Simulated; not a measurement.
# Li2S2O6F2, r2SCAN: a self-consistent calculation at fixed positions

Program: an electronic-structure code (development build), plane waves with its own PAW datasets. The cell is strained, with displaced atoms. It was generated, and needn't be a real material.

## Input

Lengths are in Å, energies in eV and positions fractional. Keys for the starting density, mixing and convergence are left out.

```yaml
crystal:
  lattice:
    - [4.29566, 3.960186, -0.178051]
    - [4.17646, -3.826595, 0.033121]
    - [0.084514, 0.13801, -5.026554]
  atoms:
    - { symbol: Li, position: [0.191364, 0.78413, 0.949067] }
    - { symbol: Li, position: [0.791684, 0.206844, 0.990153] }
    - { symbol: S, position: [0.277802, 0.318599, 0.747841] }
    - { symbol: S, position: [0.733305, 0.724866, 0.277781] }
    - { symbol: O, position: [0.502458, 0.223208, 0.780823] }
    - { symbol: O, position: [0.792376, 0.471632, 0.194331] }
    - { symbol: O, position: [0.460266, 0.765893, 0.214322] }
    - { symbol: O, position: [0.196336, 0.53634, 0.79007] }
    - { symbol: F, position: [0.250858, 0.254066, 0.446786] }
    - { symbol: F, position: [0.7185, 0.732001, 0.565637] }
    - { symbol: O, position: [0.150035, 0.116416, 0.832417] }
    - { symbol: O, position: [0.888277, 0.860405, 0.145847] }
kpoints:
  mp_grid: { grid: [3, 3, 4], shift: [0.0, 0.0, 0.5] }
magnetization:
  spin_polarized: false
scf:
  occupations: { method: cold, width: 0.0319 }
  lower_state_search: "off"
hamiltonian:
  pseudopotentials: { kind: paw }
  xc: r2scan
basis:
  ecutwfc: 500
```

## Result

- Free energy: -7250.2437 eV per cell, -604.1870 eV per atom (its zero depends on the PAW datasets)
- Energy extrapolated to zero smearing: -7250.2437 eV per cell
- Valence electrons: 68
- k-points at the start of the run: 18
- Spin: not polarised

Electrons near each atom are the smooth valence density's integral over a sphere (radii in Å: Li 1.40, S 1.32, O 0.95, F 0.96). The spheres may overlap, only waves up to 11 Å⁻¹ are summed, and the values aren't ionic charges.

| Atom | Electrons |
|---|---|
| Li 1 | 4.22 |
| Li 2 | 3.22 |
| S 3 | 11.26 |
| S 4 | 10.21 |
| O 5 | 6.08 |
| O 6 | 5.95 |
| O 7 | 5.72 |
| O 8 | 6.28 |
| F 9 | 6.86 |
| F 10 | 6.94 |
| O 11 | 6.01 |
| O 12 | 6.09 |

Long-wave Fourier components of the smooth valence density, as its integral over the cell times exp(-iG·r), in electrons:

| h k l | d, Å | Re | Im |
|---|---|---|---|
| 1 0 0 | 5.813 | -1.30 | -2.28 |
| 0 1 0 | 5.644 | -3.90 | 1.03 |
| 0 0 1 | 5.019 | 3.53 | 1.84 |
| 1 1 0 | 4.233 | -15.5 | -0.57 |
| 1 0 1 | 3.922 | 21.7 | -0.45 |
| 1 -1 0 | 3.888 | 17.0 | -1.42 |
| 0 1 -1 | 3.783 | -11.9 | 0.35 |
| 0 1 1 | 3.719 | 17.6 | 0.81 |
| 1 0 -1 | 3.687 | -11.0 | 0.89 |
| 1 1 1 | 3.289 | 1.92 | 0.60 |
| 1 1 -1 | 3.185 | 25.2 | 2.79 |
| 1 -1 1 | 3.157 | -9.92 | -1.63 |
| 1 -1 -1 | 2.997 | -10.9 | -2.12 |
| 2 0 0 | 2.907 | -16.6 | -0.41 |

This state isn't known to be the ground state.
